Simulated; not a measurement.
# Cr2Na4F8, r2SCAN: a self-consistent calculation at fixed positions

Program: an electronic-structure code (development build), plane waves with its own PAW datasets. The cell matches entry 7222944 of the Crystallography Open Database, at 0.991 times its volume per atom.

## Input

Lengths are in Å, energies in eV and positions fractional. Keys for the starting density, mixing and convergence are left out.

```yaml
crystal:
  lattice:
    - [3.33838211, 0.0, 0.0]
    - [0.0, 9.52156832, 0.0]
    - [-0.28086084, 0.0, 5.64173613]
  atoms:
    - { symbol: Cr, position: [0.0, 0.0, 0.0], spin: 3.0 }
    - { symbol: Cr, position: [0.0, 0.5, 0.5], spin: 3.0 }
    - { symbol: Na, position: [0.5128, 0.1826, 0.4272] }
    - { symbol: Na, position: [0.4872, 0.6826, 0.0728] }
    - { symbol: Na, position: [0.4872, 0.8174, 0.5728] }
    - { symbol: Na, position: [0.5128, 0.3174, 0.9272] }
    - { symbol: F, position: [0.5627, 0.4507, 0.2619] }
    - { symbol: F, position: [0.4373, 0.9507, 0.2381] }
    - { symbol: F, position: [0.4373, 0.5493, 0.7381] }
    - { symbol: F, position: [0.5627, 0.0493, 0.7619] }
    - { symbol: F, position: [0.0061, 0.1922, 0.1367] }
    - { symbol: F, position: [0.9939, 0.6922, 0.3633] }
    - { symbol: F, position: [0.9939, 0.8078, 0.8633] }
    - { symbol: F, position: [0.0061, 0.3078, 0.6367] }
kpoints:
  mp_grid: { grid: [5, 2, 3], shift: [0.0, 0.0, 0.5] }
magnetization:
  spin_polarized: true
scf:
  occupations: { method: fermi_dirac }
hamiltonian:
  pseudopotentials: { kind: paw }
  xc: r2scan
basis:
  ecutwfc: 500
```

## Result

- Free energy: -19214.8542 eV per cell, -1372.4896 eV per atom (its zero depends on the PAW datasets)
- Energy extrapolated to zero smearing: -19214.8542 eV per cell
- Valence electrons: 120
- k-points at the start of the run: 16
- Spin: collinear
- Total spin moment of the cell: about 8.0 μB

Electrons near each atom are the smooth valence density's integral over a sphere (radii in Å: Cr 1.40, Na 1.40, F 0.96). The spheres may overlap, only waves up to 11 Å⁻¹ are summed, and the values aren't ionic charges. The spin moments are the program's own, from other spheres that don't overlap.

| Atom | Electrons | Spin moment, μB |
|---|---|---|
| Cr 1 | 13.45 | 3.09 |
| Cr 2 | 13.45 | 3.09 |
| Na 3 | 8.36 | 0.00 |
| Na 4 | 8.36 | 0.00 |
| Na 5 | 8.36 | 0.00 |
| Na 6 | 8.36 | 0.00 |
| F 7 | 6.75 | 0.04 |
| F 8 | 6.75 | 0.04 |
| F 9 | 6.75 | 0.04 |
| F 10 | 6.75 | 0.04 |
| F 11 | 6.77 | 0.01 |
| F 12 | 6.77 | 0.01 |
| F 13 | 6.77 | 0.01 |
| F 14 | 6.77 | 0.01 |

Long-wave Fourier components of the smooth valence density, as its integral over the cell times exp(-iG·r), in electrons:

| h k l | d, Å | Re | Im |
|---|---|---|---|
| 0 1 1 | 4.854 | 19.7 | 0.00 |
| 0 1 -1 | 4.854 | 19.7 | 0.00 |
| 0 2 0 | 4.761 | 4.36 | 0.00 |
| 0 2 1 | 3.638 | -7.58 | 0.00 |
| 0 2 -1 | 3.638 | 7.58 | 0.00 |
| 1 0 0 | 3.334 | -6.07 | 0.00 |
| 1 1 0 | 3.147 | 3.83 | 0.00 |
| 1 -1 0 | 3.147 | -3.83 | 0.00 |
| 0 0 2 | 2.821 | 9.49 | 0.00 |
| 1 1 -1 | 2.805 | 38.7 | 0.00 |
| 1 -1 -1 | 2.805 | 38.7 | 0.00 |
| 0 3 1 | 2.766 | 28.7 | 0.00 |
| 0 3 -1 | 2.766 | 28.7 | 0.00 |
| 1 2 0 | 2.731 | 3.07 | 0.00 |

This state isn't known to be the ground state.
